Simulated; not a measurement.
# Sb2P2Al2, r2SCAN: a self-consistent calculation at fixed positions

Program: an electronic-structure code (development build), plane waves with its own PAW datasets. The cell is a known structure type with other elements put in, then strained and with its atoms displaced. It was generated, and needn't be a real material.

## Input

Lengths are in Å, energies in eV and positions fractional. Keys for the starting density, mixing and convergence are left out.

```yaml
crystal:
  lattice:
    - [6.279993, -0.006083, -0.005433]
    - [0.331787, 4.950487, 3.264851]
    - [-0.979394, -0.834481, 3.254485]
  atoms:
    - { symbol: Sb, position: [0.770095, 0.48795, 0.64091] }
    - { symbol: Sb, position: [0.292174, 0.486449, 0.375044] }
    - { symbol: P, position: [0.075928, 0.257207, 0.920827] }
    - { symbol: P, position: [0.888535, 0.73564, 0.066918] }
    - { symbol: Al, position: [0.630388, 0.26341, 0.205382] }
    - { symbol: Al, position: [0.375848, 0.845711, 0.778466] }
kpoints:
  mp_grid: { grid: [3, 3, 6], shift: [0.0, 0.0, 0.0] }
magnetization:
  spin_polarized: false
scf:
  occupations: { method: tetrahedron }
  lower_state_search: "off"
hamiltonian:
  pseudopotentials: { kind: paw }
  xc: r2scan
basis:
  ecutwfc: 500
```

## Result

- Free energy: -15589.5210 eV per cell, -2598.2535 eV per atom (its zero depends on the PAW datasets)
- Valence electrons: 46
- k-points at the start of the run: 28
- Spin: not polarised

Electrons near each atom are the smooth valence density's integral over a sphere (radii in Å: Sb 1.40, P 1.39, Al 1.40). The spheres may overlap, only waves up to 11 Å⁻¹ are summed, and the values aren't ionic charges.

| Atom | Electrons |
|---|---|
| Sb 1 | 14.01 |
| Sb 2 | 13.35 |
| P 3 | 4.94 |
| P 4 | 4.65 |
| Al 5 | 2.33 |
| Al 6 | 1.78 |

Long-wave Fourier components of the smooth valence density, as its integral over the cell times exp(-iG·r), in electrons:

| h k l | d, Å | Re | Im |
|---|---|---|---|
| 1 0 0 | 5.960 | 1.95 | 1.12 |
| 0 1 0 | 5.607 | -24.6 | -2.41 |
| 1 1 0 | 4.430 | -0.98 | -1.19 |
| 1 -1 0 | 3.808 | 2.55 | -0.75 |
| 0 1 1 | 3.255 | 13.2 | 0.82 |
| 1 0 -1 | 3.254 | 15.8 | -1.95 |
| 1 -1 -1 | 3.184 | -10.6 | 3.57 |
| 0 0 1 | 3.176 | -8.55 | 0.77 |
| 2 0 0 | 2.980 | -14.8 | 6.95 |
| 2 1 0 | 2.812 | 12.4 | -5.65 |
| 0 2 0 | 2.804 | 13.1 | 3.03 |
| 1 2 0 | 2.698 | -2.81 | -0.53 |
| 2 0 -1 | 2.617 | 8.43 | -3.04 |
| 1 1 1 | 2.614 | 10.5 | -2.04 |

This state isn't known to be the ground state.
